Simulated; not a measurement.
# Ca2Se2I2, PBE: a self-consistent calculation at fixed positions

Program: an electronic-structure code (development build), plane waves with its own PAW datasets. The cell is a known structure type with other elements put in, then strained and with its atoms displaced. It was generated, and needn't be a real material.

## Input

Lengths are in Å, energies in eV and positions fractional. Keys for the starting density, mixing and convergence are left out.

```yaml
crystal:
  lattice:
    - [4.486305, -0.003222, 0.000788]
    - [-0.003222, 4.487076, -0.005581]
    - [0.00173, -0.012258, 9.839881]
  atoms:
    - { symbol: Ca, position: [0.024106, 0.493435, 0.16052] }
    - { symbol: Ca, position: [0.528389, 0.036288, 0.8346] }
    - { symbol: Se, position: [0.014231, 0.981456, 0.988701] }
    - { symbol: Se, position: [0.454034, 0.52578, 0.981699] }
    - { symbol: I, position: [0.987642, 0.477602, 0.66232] }
    - { symbol: I, position: [0.535173, 0.98959, 0.330112] }
kpoints:
  mp_grid: { grid: [4, 4, 2], shift: [0.5, 0.5, 0.0] }
magnetization:
  spin_polarized: false
scf:
  occupations: { method: fermi_dirac, width: 0.0653 }
  lower_state_search: "off"
hamiltonian:
  pseudopotentials: { kind: paw }
  xc: pbe
basis:
  ecutwfc: 420
```

## Result

- Free energy: -29604.0124 eV per cell, -4934.0021 eV per atom (its zero depends on the PAW datasets)
- Energy extrapolated to zero smearing: -29603.9785 eV per cell
- Valence electrons: 86
- k-points at the start of the run: 16
- Spin: not polarised

Electrons near each atom are the smooth valence density's integral over a sphere (radii in Å: Ca 1.40, Se 1.40, I 1.40). The spheres may overlap, only waves up to 11 Å⁻¹ are summed, and the values aren't ionic charges.

| Atom | Electrons |
|---|---|
| Ca 1 | 8.49 |
| Ca 2 | 8.59 |
| Se 3 | 15.03 |
| Se 4 | 15.05 |
| I 5 | 15.07 |
| I 6 | 15.06 |

Long-wave Fourier components of the smooth valence density, as its integral over the cell times exp(-iG·r), in electrons:

| h k l | d, Å | Re | Im |
|---|---|---|---|
| 0 0 1 | 9.840 | 23.9 | 2.62 |
| 0 0 2 | 4.920 | 6.36 | 4.20 |
| 0 1 0 | 4.487 | 0.04 | 0.72 |
| 1 0 0 | 4.486 | 0.79 | -0.81 |
| 0 1 -1 | 4.087 | -2.68 | 13.8 |
| 1 0 1 | 4.083 | 0.19 | 2.91 |
| 1 0 -1 | 4.082 | -0.07 | -16.0 |
| 0 1 1 | 4.079 | 3.38 | -7.57 |
| 0 1 -2 | 3.319 | 0.65 | -24.4 |
| 1 0 2 | 3.316 | -0.48 | -36.5 |
| 1 0 -2 | 3.314 | 3.89 | 24.3 |
| 0 1 2 | 3.311 | -2.55 | 32.8 |
| 0 0 3 | 3.280 | 31.6 | 7.28 |
| 1 -1 0 | 3.175 | -10.9 | 7.11 |

This state isn't known to be the ground state.
